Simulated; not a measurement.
# O12Cd2V4, PBE +U: a self-consistent calculation at fixed positions

Program: an electronic-structure code (development build), plane waves with its own PAW datasets. The cell matches entry 1527174 of the Crystallography Open Database, at 1.006 times its volume per atom.

## Input

Lengths are in Å, energies in eV and positions fractional. Keys for the starting density, mixing and convergence are left out.

```yaml
crystal:
  lattice:
    - [9.37904567, 0.0, 0.0]
    - [7.30987327, -1.78782108, -6.48560156]
    - [7.30987327, 1.78782108, -6.48560156]
  atoms:
    - { symbol: O, position: [0.02485, 0.28115, 0.28115] }
    - { symbol: O, position: [0.52485, 0.78115, 0.78115] }
    - { symbol: O, position: [0.47515, 0.21885, 0.21885] }
    - { symbol: O, position: [0.97515, 0.71885, 0.71885] }
    - { symbol: Cd, position: [0.0, 0.0, 0.0] }
    - { symbol: Cd, position: [0.5, 0.5, 0.5] }
    - { symbol: V, position: [0.00785, 0.18015, 0.18015] }
    - { symbol: V, position: [0.50785, 0.68015, 0.68015] }
    - { symbol: V, position: [0.49215, 0.31985, 0.31985] }
    - { symbol: V, position: [0.99215, 0.81985, 0.81985] }
    - { symbol: O, position: [0.26775, 0.06325, 0.06325] }
    - { symbol: O, position: [0.76775, 0.56325, 0.56325] }
    - { symbol: O, position: [0.23225, 0.43675, 0.43675] }
    - { symbol: O, position: [0.73225, 0.93675, 0.93675] }
    - { symbol: O, position: [0.3758, 0.6512, 0.6512] }
    - { symbol: O, position: [0.8758, 0.1512, 0.1512] }
    - { symbol: O, position: [0.1242, 0.8488, 0.8488] }
    - { symbol: O, position: [0.6242, 0.3488, 0.3488] }
kpoints:
  mp_grid: { grid: [3, 5, 5], shift: [0.5, 0.0, 0.0] }
magnetization:
  spin_polarized: true
scf:
  occupations: { method: fermi_dirac }
hamiltonian:
  pseudopotentials: { kind: paw }
  xc: pbe
  hubbard: { projectors: atomic, sites: [{ species: V, l: d, u_eff: 5.94 }] }
basis:
  ecutwfc: 420
```

## Result

- Free energy: -34946.4817 eV per cell, -1941.4712 eV per atom (its zero depends on the PAW datasets)
- Energy extrapolated to zero smearing: -34946.4817 eV per cell
- Valence electrons: 164
- k-points at the start of the run: 24
- Spin: collinear, with every site's spin moment under 0.01 μB

Electrons near each atom are the smooth valence density's integral over a sphere (radii in Å: O 0.95, Cd 1.40, V 1.40). The spheres may overlap, only waves up to 11 Å⁻¹ are summed, and the values aren't ionic charges.

| Atom | Electrons |
|---|---|
| O 1 | 5.76 |
| O 2 | 5.76 |
| O 3 | 5.76 |
| O 4 | 5.76 |
| Cd 5 | 18.64 |
| Cd 6 | 18.64 |
| V 7 | 14.14 |
| V 8 | 14.14 |
| V 9 | 14.14 |
| V 10 | 14.14 |
| O 11 | 5.70 |
| O 12 | 5.70 |
| O 13 | 5.70 |
| O 14 | 5.70 |
| O 15 | 5.68 |
| O 16 | 5.68 |
| O 17 | 5.68 |
| O 18 | 5.68 |

Long-wave Fourier components of the smooth valence density, as its integral over the cell times exp(-iG·r), in electrons:

| h k l | d, Å | Re | Im |
|---|---|---|---|
| 0 1 1 | 6.486 | -5.58 | 0.00 |
| 2 2 2 | 4.468 | 30.6 | 0.00 |
| 2 1 1 | 4.348 | -3.34 | 0.00 |
| 1 0 1 | 3.307 | 44.4 | 0.00 |
| 1 1 0 | 3.307 | 44.4 | 0.00 |
| 2 3 3 | 3.247 | 60.7 | 0.00 |
| 0 2 2 | 3.243 | 19.8 | 0.00 |
| 1 1 2 | 3.132 | -18.3 | 0.00 |
| 1 2 1 | 3.132 | -18.3 | 0.00 |
| 2 0 0 | 3.112 | 60.3 | 0.00 |
| 1 0 -1 | 2.790 | 41.7 | 0.00 |
| 1 -1 0 | 2.790 | 41.7 | 0.00 |
| 1 2 3 | 2.500 | 9.13 | 0.00 |
| 1 3 2 | 2.500 | 9.13 | 0.00 |

This state isn't known to be the ground state.
